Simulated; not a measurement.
# Ba4Os4, PBE with spin-orbit coupling: a self-consistent calculation at fixed positions

Program: an electronic-structure code (development build), plane waves with its own PAW datasets. The cell is a known structure type with other elements put in, at an estimated volume. It was generated, and needn't be a real material.

## Input

Lengths are in Å, energies in eV and positions fractional. Keys for the starting density, mixing and convergence are left out.

```yaml
crystal:
  lattice:
    - [5.665858, 0.0, 0.0]
    - [0.0, 5.665858, 0.0]
    - [0.0, 0.0, 5.665858]
  atoms:
    - { symbol: Ba, position: [0.84, 0.84, 0.84] }
    - { symbol: Ba, position: [0.66, 0.16, 0.34] }
    - { symbol: Ba, position: [0.34, 0.66, 0.16] }
    - { symbol: Ba, position: [0.16, 0.34, 0.66] }
    - { symbol: Os, position: [0.14, 0.14, 0.14] }
    - { symbol: Os, position: [0.36, 0.86, 0.64] }
    - { symbol: Os, position: [0.64, 0.36, 0.86] }
    - { symbol: Os, position: [0.86, 0.64, 0.36] }
kpoints:
  mp_grid: { grid: [3, 3, 3], shift: [0.5, 0.5, 0.5] }
magnetization:
  noncollinear: true
  spin_orbit: true
scf:
  occupations: { method: cold, width: 0.0105 }
hamiltonian:
  pseudopotentials: { kind: paw_fr }
  xc: pbe
basis:
  ecutwfc: 420
```

## Result

- Free energy: -69458.7242 eV per cell, -8682.3405 eV per atom (its zero depends on the PAW datasets)
- Energy extrapolated to zero smearing: -69458.7245 eV per cell
- Valence electrons: 104
- k-points at the start of the run: 4
- Spin: spinor wavefunctions, with every site's spin moment under 0.01 μB

Electrons near each atom are the smooth valence density's integral over a sphere (radii in Å: Ba 1.40, Os 1.40). The spheres may overlap, only waves up to 11 Å⁻¹ are summed, and the values aren't ionic charges.

| Atom | Electrons |
|---|---|
| Ba 1 | 7.69 |
| Ba 2 | 7.69 |
| Ba 3 | 7.69 |
| Ba 4 | 7.69 |
| Os 5 | 14.69 |
| Os 6 | 14.69 |
| Os 7 | 14.69 |
| Os 8 | 14.69 |

Long-wave Fourier components of the smooth valence density, as its integral over the cell times exp(-iG·r), in electrons:

| h k l | d, Å | Re | Im |
|---|---|---|---|
| 0 1 1 | 4.006 | 0.00 | -13.2 |
| 0 1 -1 | 4.006 | 0.00 | -13.2 |
| 1 0 1 | 4.006 | 0.00 | -13.2 |
| 1 0 -1 | 4.006 | 0.00 | 13.2 |
| 1 1 0 | 4.006 | 0.00 | -13.2 |
| 1 -1 0 | 4.006 | 0.00 | -13.2 |
| 1 1 1 | 3.271 | 12.8 | 8.55 |
| 1 1 -1 | 3.271 | 12.8 | -8.55 |
| 1 -1 1 | 3.271 | 12.8 | -8.55 |
| 1 -1 -1 | 3.271 | 12.8 | 8.55 |
| 0 0 2 | 2.833 | -11.6 | 0.00 |
| 0 2 0 | 2.833 | -11.6 | 0.00 |
| 2 0 0 | 2.833 | -11.6 | 0.00 |
| 0 1 2 | 2.534 | 0.00 | -14.0 |

This state isn't known to be the ground state.
